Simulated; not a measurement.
# Hg3CuCl4, a composed functional: a self-consistent calculation at fixed positions

Program: an electronic-structure code (development build), plane waves with its own PAW datasets. The cell is a crystal's, with a point defect. It was generated, and needn't be a real material.

## Input

Lengths are in Å, energies in eV and positions fractional. Keys for the starting density, mixing and convergence are left out.

```yaml
crystal:
  lattice:
    - [-2.260876, 6.49599, 5.384477]
    - [4.355916, -0.066837, 0.014201]
    - [2.127201, 2.282772, -5.583514]
  atoms:
    - { symbol: Hg, position: [0.090958, 0.116079, 0.837717] }
    - { symbol: Hg, position: [0.564636, 0.148508, 0.336374] }
    - { symbol: Cu, position: [0.402462, 0.850862, 0.657395] }
    - { symbol: Hg, position: [0.949318, 0.934187, 0.198545] }
    - { symbol: Cl, position: [0.163491, 0.267347, 0.472898] }
    - { symbol: Cl, position: [0.672638, 0.318296, 0.984261] }
    - { symbol: Cl, position: [0.342737, 0.646661, 0.003308] }
    - { symbol: Cl, position: [0.826237, 0.665648, 0.517937] }
kpoints:
  mp_grid: { grid: [1, 3, 2], shift: [0, 0, 0] }
magnetization:
  spin_polarized: false
scf:
  occupations: { method: fermi_dirac, width: 0.1054 }
hamiltonian:
  pseudopotentials: { kind: paw }
  xc:
    exchange: pbe
    correlation: pbe
    exx: { coeff: 0.223, omega: 0.193 }
total_charge: 1
basis:
  ecutwfc: 420
```

## Result

The hybrid ran on the mesh above. Its free energy and density were then corrected to a 3×5×3 mesh, by adding the change that a PBE run showed between the two meshes.

- Free energy: -52401.6560 eV per cell, -6550.2070 eV per atom (its zero depends on the PAW datasets)
- Valence electrons: 106
- k-points at the start of the run: 4
- Spin: not polarised

Electrons near each atom are the smooth valence density's integral over a sphere (radii in Å: Hg 1.40, Cu 1.40, Cl 1.28). The spheres may overlap, only waves up to 11 Å⁻¹ are summed, and the values aren't ionic charges.

| Atom | Electrons |
|---|---|
| Hg 1 | 18.41 |
| Hg 2 | 18.29 |
| Cu 3 | 18.01 |
| Hg 4 | 18.43 |
| Cl 5 | 6.18 |
| Cl 6 | 6.09 |
| Cl 7 | 6.15 |
| Cl 8 | 6.13 |

Long-wave Fourier components of the smooth valence density, as its integral over the cell times exp(-iG·r), in electrons:

| h k l | d, Å | Re | Im |
|---|---|---|---|
| 1 0 0 | 8.032 | 1.11 | -6.77 |
| 0 0 1 | 5.775 | -3.62 | -1.76 |
| 1 0 -1 | 5.537 | -7.77 | 0.80 |
| 1 0 1 | 4.140 | 39.1 | -3.01 |
| 0 1 0 | 4.060 | 36.0 | -4.28 |
| 1 -1 -1 | 4.045 | 29.8 | 7.58 |
| 2 0 0 | 4.016 | 24.7 | -0.40 |
| 1 -1 0 | 3.904 | 3.31 | -1.88 |
| 2 0 -1 | 3.885 | 1.79 | 4.10 |
| 0 1 1 | 3.806 | -9.06 | -7.44 |
| 2 -1 -1 | 3.446 | -9.08 | -4.47 |
| 1 1 0 | 3.396 | 10.8 | -7.43 |
| 2 -1 0 | 3.138 | 65.9 | 0.89 |
| 1 1 1 | 3.044 | 61.1 | -3.29 |

This state isn't known to be the ground state.
